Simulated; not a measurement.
# Hf2V4TbRh5, r2SCAN: a self-consistent calculation at fixed positions

Program: an electronic-structure code (development build), plane waves with its own PAW datasets. The cell is a stack of two films. It was generated, and needn't be a real material.

## Input

Lengths are in Å, energies in eV and positions fractional. Keys for the starting density, mixing and convergence are left out.

```yaml
crystal:
  lattice:
    - [5.20379, -0.011565, -0.002569]
    - [2.591877, 4.499268, 0.012061]
    - [-0.004617, 0.027696, 9.298295]
  atoms:
    - { symbol: Hf, position: [0.411746, 0.900376, 0.074269] }
    - { symbol: Hf, position: [0.749293, 0.2166, 0.209783] }
    - { symbol: V, position: [0.243291, 0.719964, 0.375383] }
    - { symbol: V, position: [0.23726, 0.238293, 0.379123] }
    - { symbol: V, position: [0.750106, 0.701655, 0.388211] }
    - { symbol: V, position: [0.088593, 0.538863, 0.149925] }
    - { symbol: Tb, position: [0.64957, 0.087163, 0.839708] }
    - { symbol: Rh, position: [0.990613, 0.440507, 0.839427] }
    - { symbol: Rh, position: [0.3269, 0.76176, 0.841049] }
    - { symbol: Rh, position: [0.129739, 0.597789, 0.620658] }
    - { symbol: Rh, position: [0.11634, 0.125327, 0.613558] }
    - { symbol: Rh, position: [0.611156, 0.64882, 0.61421] }
kpoints:
  mp_grid: { grid: [4, 4, 2], shift: [0.0, 0.5, 0.0] }
magnetization:
  spin_polarized: false
scf:
  occupations: { method: gaussian, width: 0.1455 }
  lower_state_search: standard
hamiltonian:
  pseudopotentials: { kind: paw }
  xc: r2scan
basis:
  ecutwfc: 500
```

## Result

- Free energy: -85160.1640 eV per cell, -7096.6803 eV per atom (its zero depends on the PAW datasets)
- Energy extrapolated to zero smearing: -85160.0901 eV per cell
- Valence electrons: 208
- k-points at the start of the run: 16
- Spin: not polarised

Electrons near each atom are the smooth valence density's integral over a sphere (radii in Å: Hf 1.40, V 1.40, Tb 1.40, Rh 1.40). The spheres may overlap, only waves up to 11 Å⁻¹ are summed, and the values aren't ionic charges.

| Atom | Electrons |
|---|---|
| Hf 1 | 24.04 |
| Hf 2 | 23.84 |
| V 3 | 12.36 |
| V 4 | 12.42 |
| V 5 | 12.45 |
| V 6 | 12.09 |
| Tb 7 | 16.84 |
| Rh 8 | 16.32 |
| Rh 9 | 16.53 |
| Rh 10 | 16.60 |
| Rh 11 | 16.50 |
| Rh 12 | 16.59 |

Long-wave Fourier components of the smooth valence density, as its integral over the cell times exp(-iG·r), in electrons:

| h k l | d, Å | Re | Im |
|---|---|---|---|
| 0 0 1 | 9.298 | -0.80 | 4.37 |
| 0 0 2 | 4.649 | -20.6 | -8.76 |
| 1 0 0 | 4.515 | -0.32 | -15.7 |
| 0 1 0 | 4.505 | -1.60 | 14.2 |
| 1 1 0 | 4.497 | -8.88 | -22.1 |
| 1 0 -1 | 4.067 | -27.9 | 1.30 |
| 0 1 1 | 4.064 | 7.75 | -12.3 |
| 1 0 1 | 4.055 | -9.14 | 11.4 |
| 1 1 1 | 4.052 | 8.95 | -5.91 |
| 1 1 -1 | 4.045 | -5.05 | 8.37 |
| 0 1 -1 | 4.045 | 32.8 | 1.10 |
| 1 0 -2 | 3.245 | -7.38 | -18.0 |
| 0 1 2 | 3.245 | 7.73 | 21.8 |
| 1 1 2 | 3.236 | -34.7 | -24.4 |

This state isn't known to be the ground state.
